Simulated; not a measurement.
# Ni12Ho6, r2SCAN: a self-consistent calculation at fixed positions

Program: an electronic-structure code (development build), plane waves with its own PAW datasets. The cell is a slab in vacuum. It was generated, and needn't be a real material.

## Input

Lengths are in Å, energies in eV and positions fractional. Keys for the starting density, mixing and convergence are left out.

```yaml
crystal:
  lattice:
    - [5.209061, 0.0, 0.0]
    - [2.670779, -4.25787, 0.0]
    - [0.0, 0.0, 19.902238]
  atoms:
    - { symbol: Ni, position: [0.642101, 0.75547, 0.044316] }
    - { symbol: Ni, position: [0.960194, 0.047286, 0.25059] }
    - { symbol: Ni, position: [0.187245, 0.476258, 0.446704] }
    - { symbol: Ni, position: [0.176233, 0.696671, 0.038659] }
    - { symbol: Ni, position: [0.438358, 0.101623, 0.237996] }
    - { symbol: Ni, position: [0.702049, 0.429425, 0.453393] }
    - { symbol: Ni, position: [0.67381, 0.213869, 0.029884] }
    - { symbol: Ni, position: [0.921233, 0.599935, 0.237548] }
    - { symbol: Ni, position: [0.182618, 0.983724, 0.452737] }
    - { symbol: Ni, position: [0.759704, 0.864196, 0.146786] }
    - { symbol: Ni, position: [0.018602, 0.317204, 0.345678] }
    - { symbol: Ni, position: [0.312755, 0.681027, 0.557914] }
    - { symbol: Ho, position: [0.142153, 0.229269, 0.112586] }
    - { symbol: Ho, position: [0.374357, 0.647917, 0.324465] }
    - { symbol: Ho, position: [0.654102, 0.024102, 0.526618] }
    - { symbol: Ho, position: [0.474844, 0.565593, 0.165156] }
    - { symbol: Ho, position: [0.731635, 0.961921, 0.379175] }
    - { symbol: Ho, position: [0.021215, 0.314963, 0.58212] }
kpoints:
  mp_grid: { grid: [4, 4, 1], shift: [0.0, 0.0, 0.0] }
magnetization:
  spin_polarized: false
scf:
  occupations: { method: fermi_dirac }
  lower_state_search: "off"
hamiltonian:
  pseudopotentials: { kind: paw }
  xc: r2scan
basis:
  ecutwfc: 500
```

## Result

- Free energy: -138110.1044 eV per cell, -7672.7836 eV per atom (its zero depends on the PAW datasets)
- Energy extrapolated to zero smearing: -138108.7826 eV per cell
- Valence electrons: 342
- k-points at the start of the run: 10
- Spin: not polarised

Electrons near each atom are the smooth valence density's integral over a sphere (radii in Å: Ni 1.38, Ho 1.40). The spheres may overlap, only waves up to 11 Å⁻¹ are summed, and the values aren't ionic charges.

| Atom | Electrons |
|---|---|
| Ni 1 | 17.60 |
| Ni 2 | 17.79 |
| Ni 3 | 17.81 |
| Ni 4 | 17.48 |
| Ni 5 | 17.77 |
| Ni 6 | 17.83 |
| Ni 7 | 17.42 |
| Ni 8 | 17.97 |
| Ni 9 | 17.84 |
| Ni 10 | 18.03 |
| Ni 11 | 17.75 |
| Ni 12 | 17.54 |
| Ho 13 | 19.02 |
| Ho 14 | 19.10 |
| Ho 15 | 19.12 |
| Ho 16 | 19.11 |
| Ho 17 | 19.13 |
| Ho 18 | 18.96 |

Long-wave Fourier components of the smooth valence density, as its integral over the cell times exp(-iG·r), in electrons:

| h k l | d, Å | Re | Im |
|---|---|---|---|
| 0 0 1 | 19.902 | -48.9 | -155 |
| 0 0 2 | 9.951 | 51.1 | -35.7 |
| 0 0 3 | 6.634 | -21.9 | -18.4 |
| 0 0 4 | 4.976 | 24.2 | -33.8 |
| 1 1 0 | 4.474 | 1.78 | 1.60 |
| 1 0 0 | 4.413 | 10.1 | 3.53 |
| 1 1 1 | 4.365 | -4.87 | 22.9 |
| 1 1 -1 | 4.365 | -11.9 | 3.78 |
| 1 0 1 | 4.308 | -10.0 | 14.7 |
| 1 0 -1 | 4.308 | -27.0 | 24.4 |
| 0 1 0 | 4.258 | -0.05 | 4.63 |
| 0 1 1 | 4.164 | 12.3 | 14.7 |
| 0 1 -1 | 4.164 | -3.26 | 27.0 |
| 1 1 2 | 4.081 | 18.6 | 21.0 |

This state isn't known to be the ground state.
